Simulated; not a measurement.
# Sb2Te2Zn2, a composed functional: a self-consistent calculation at fixed positions

Program: an electronic-structure code (development build), plane waves with its own PAW datasets. The cell is a known structure type with other elements put in, at an estimated volume. It was generated, and needn't be a real material.

## Input

Lengths are in Å, energies in eV and positions fractional. Keys for the starting density, mixing and convergence are left out.

```yaml
crystal:
  lattice:
    - [4.168352, 0.0, 0.0]
    - [0.0, 4.168352, 0.0]
    - [0.0, 0.0, 8.742101]
  atoms:
    - { symbol: Sb, position: [0.0, 0.0, 0.0] }
    - { symbol: Sb, position: [0.5, 0.5, 0.0] }
    - { symbol: Te, position: [0.0, 0.5, 0.6289] }
    - { symbol: Te, position: [0.5, 0.0, 0.3711] }
    - { symbol: Zn, position: [0.0, 0.5, 0.2685] }
    - { symbol: Zn, position: [0.5, 0.0, 0.7315] }
kpoints:
  mp_grid: { grid: [4, 4, 2], shift: [0.0, 0.0, 0.5] }
magnetization:
  spin_polarized: false
scf:
  occupations: { method: cold, width: 0.0269 }
  lower_state_search: "off"
hamiltonian:
  pseudopotentials: { kind: paw }
  xc: { exchange: rpw86, correlation: lda }
basis:
  ecutwfc: 420
```

## Result

- Free energy: -34128.5639 eV per cell, -5688.0940 eV per atom (its zero depends on the PAW datasets)
- Energy extrapolated to zero smearing: -34128.5633 eV per cell
- Valence electrons: 86
- k-points at the start of the run: 6
- Spin: not polarised

Electrons near each atom are the smooth valence density's integral over a sphere (radii in Å: Sb 1.40, Te 1.40, Zn 1.40). The spheres may overlap, only waves up to 11 Å⁻¹ are summed, and the values aren't ionic charges.

| Atom | Electrons |
|---|---|
| Sb 1 | 13.17 |
| Sb 2 | 13.17 |
| Te 3 | 14.06 |
| Te 4 | 14.06 |
| Zn 5 | 11.03 |
| Zn 6 | 11.03 |

Long-wave Fourier components of the smooth valence density, as its integral over the cell times exp(-iG·r), in electrons:

| h k l | d, Å | Re | Im |
|---|---|---|---|
| 0 0 1 | 8.742 | 4.60 | 0.00 |
| 0 0 2 | 4.371 | 2.15 | 0.00 |
| 0 1 1 | 3.763 | 0.00 | 2.50 |
| 0 1 -1 | 3.763 | 0.00 | -2.50 |
| 1 0 1 | 3.763 | 0.00 | -2.50 |
| 1 0 -1 | 3.763 | 0.00 | 2.50 |
| 0 1 2 | 3.017 | 0.00 | 15.0 |
| 0 1 -2 | 3.017 | 0.00 | -15.0 |
| 1 0 2 | 3.017 | 0.00 | -15.0 |
| 1 0 -2 | 3.017 | 0.00 | 15.0 |
| 1 1 0 | 2.947 | -17.7 | 0.00 |
| 1 -1 0 | 2.947 | -17.7 | 0.00 |
| 0 0 3 | 2.914 | 37.0 | 0.00 |
| 1 1 1 | 2.793 | 30.7 | 0.00 |

This state isn't known to be the ground state.
